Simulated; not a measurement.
# In3Zr, r2SCAN: a self-consistent calculation at fixed positions

Program: an electronic-structure code (development build), plane waves with its own PAW datasets. The cell is a known structure type with other elements put in, at an estimated volume. It was generated, and needn't be a real material.

## Input

Lengths are in Å, energies in eV and positions fractional. Keys for the starting density, mixing and convergence are left out.

```yaml
crystal:
  lattice:
    - [4.52852, 0.0, 0.0]
    - [0.0, 4.52852, 0.0]
    - [0.0, 0.0, 4.52852]
  atoms:
    - { symbol: In, position: [0.0, 0.5, 0.5] }
    - { symbol: In, position: [0.5, 0.0, 0.5] }
    - { symbol: In, position: [0.5, 0.5, 0.0] }
    - { symbol: Zr, position: [0.0, 0.0, 0.0] }
kpoints:
  mp_grid: { grid: [4, 4, 4], shift: [0.0, 0.0, 0.0] }
magnetization:
  spin_polarized: false
scf:
  occupations: { method: fermi_dirac }
  lower_state_search: "off"
hamiltonian:
  pseudopotentials: { kind: paw }
  xc: r2scan
basis:
  ecutwfc: 500
```

## Result

- Free energy: -21031.7451 eV per cell, -5257.9363 eV per atom (its zero depends on the PAW datasets)
- Energy extrapolated to zero smearing: -21031.7352 eV per cell
- Valence electrons: 51
- k-points at the start of the run: 10
- Spin: not polarised

Electrons near each atom are the smooth valence density's integral over a sphere (radii in Å: In 1.40, Zr 1.40). The spheres may overlap, only waves up to 11 Å⁻¹ are summed, and the values aren't ionic charges.

| Atom | Electrons |
|---|---|
| In 1 | 11.50 |
| In 2 | 11.50 |
| In 3 | 11.50 |
| Zr 4 | 9.88 |

Long-wave Fourier components of the smooth valence density, as the integral over the cell of the density times exp(-iG·r), in electrons:

| h k l | d, Å | Re | Im |
|---|---|---|---|
| 0 0 1 | 4.529 | -1.49 | 0.00 |
| 0 1 0 | 4.529 | -1.49 | 0.00 |
| 1 0 0 | 4.529 | -1.49 | 0.00 |
| 0 1 1 | 3.202 | -1.76 | 0.00 |
| 0 1 -1 | 3.202 | -1.76 | 0.00 |
| 1 0 1 | 3.202 | -1.76 | 0.00 |
| 1 0 -1 | 3.202 | -1.76 | 0.00 |
| 1 1 0 | 3.202 | -1.76 | 0.00 |
| 1 -1 0 | 3.202 | -1.76 | 0.00 |
| 1 1 1 | 2.615 | 24.7 | 0.00 |
| 1 1 -1 | 2.615 | 24.7 | 0.00 |
| 1 -1 1 | 2.615 | 24.7 | 0.00 |
| 1 -1 -1 | 2.615 | 24.7 | 0.00 |
| 0 0 2 | 2.264 | 20.6 | 0.00 |

This state isn't known to be the ground state.
